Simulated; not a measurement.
# Zr2W4, a composed functional: a self-consistent calculation at fixed positions

Program: an electronic-structure code (development build), plane waves with its own PAW datasets. The cell matches entry 1540828 of the Crystallography Open Database, at 0.963 times its volume per atom.

## Input

Lengths are in Å, energies in eV and positions fractional. Keys for the starting density, mixing and convergence are left out.

```yaml
crystal:
  lattice:
    - [0.0, 3.7570058, 3.7570058]
    - [3.7570058, 0.0, 3.7570058]
    - [3.7570058, 3.7570058, 0.0]
  atoms:
    - { symbol: Zr, position: [0.0, 0.0, 0.0] }
    - { symbol: Zr, position: [0.25, 0.25, 0.25] }
    - { symbol: W, position: [0.625, 0.625, 0.625] }
    - { symbol: W, position: [0.125, 0.625, 0.625] }
    - { symbol: W, position: [0.625, 0.625, 0.125] }
    - { symbol: W, position: [0.625, 0.125, 0.625] }
kpoints:
  mp_grid: { grid: [4, 4, 4], shift: [0.0, 0.0, 0.0] }
magnetization:
  spin_polarized: false
scf:
  occupations: { method: fermi_dirac }
  lower_state_search: "off"
hamiltonian:
  pseudopotentials: { kind: paw }
  xc: { exchange: rpw86, correlation: lyp }
basis:
  ecutwfc: 420
```

## Result

- Free energy: -50224.2308 eV per cell, -8370.7051 eV per atom (its zero depends on the PAW datasets)
- Energy extrapolated to zero smearing: -50224.2024 eV per cell
- Valence electrons: 80
- k-points at the start of the run: 8
- Spin: not polarised

Electrons near each atom are the smooth valence density's integral over a sphere (radii in Å: Zr 1.40, W 1.40). The spheres may overlap, only waves up to 11 Å⁻¹ are summed, and the values aren't ionic charges.

| Atom | Electrons |
|---|---|
| Zr 1 | 10.10 |
| Zr 2 | 10.10 |
| W 3 | 12.81 |
| W 4 | 12.81 |
| W 5 | 12.81 |
| W 6 | 12.81 |

Long-wave Fourier components of the smooth valence density, as its integral over the cell times exp(-iG·r), in electrons:

| h k l | d, Å | Re | Im |
|---|---|---|---|
| 0 0 1 | 4.338 | -5.99 | 5.99 |
| 0 1 0 | 4.338 | -5.99 | 5.99 |
| 1 0 0 | 4.338 | -5.99 | 5.99 |
| 1 1 1 | 4.338 | -5.99 | -5.99 |
| 0 1 -1 | 2.657 | 10.1 | 0.00 |
| 1 0 -1 | 2.657 | 10.1 | 0.00 |
| 1 1 2 | 2.657 | 10.1 | 0.00 |
| 1 2 1 | 2.657 | 10.1 | 0.00 |
| 1 -1 0 | 2.657 | 10.1 | 0.00 |
| 2 1 1 | 2.657 | 10.1 | 0.00 |
| 0 1 2 | 2.266 | 10.9 | 10.9 |
| 0 2 1 | 2.266 | 10.9 | 10.9 |
| 1 0 2 | 2.266 | 10.9 | 10.9 |
| 1 1 -1 | 2.266 | 10.9 | -10.9 |

This state isn't known to be the ground state.
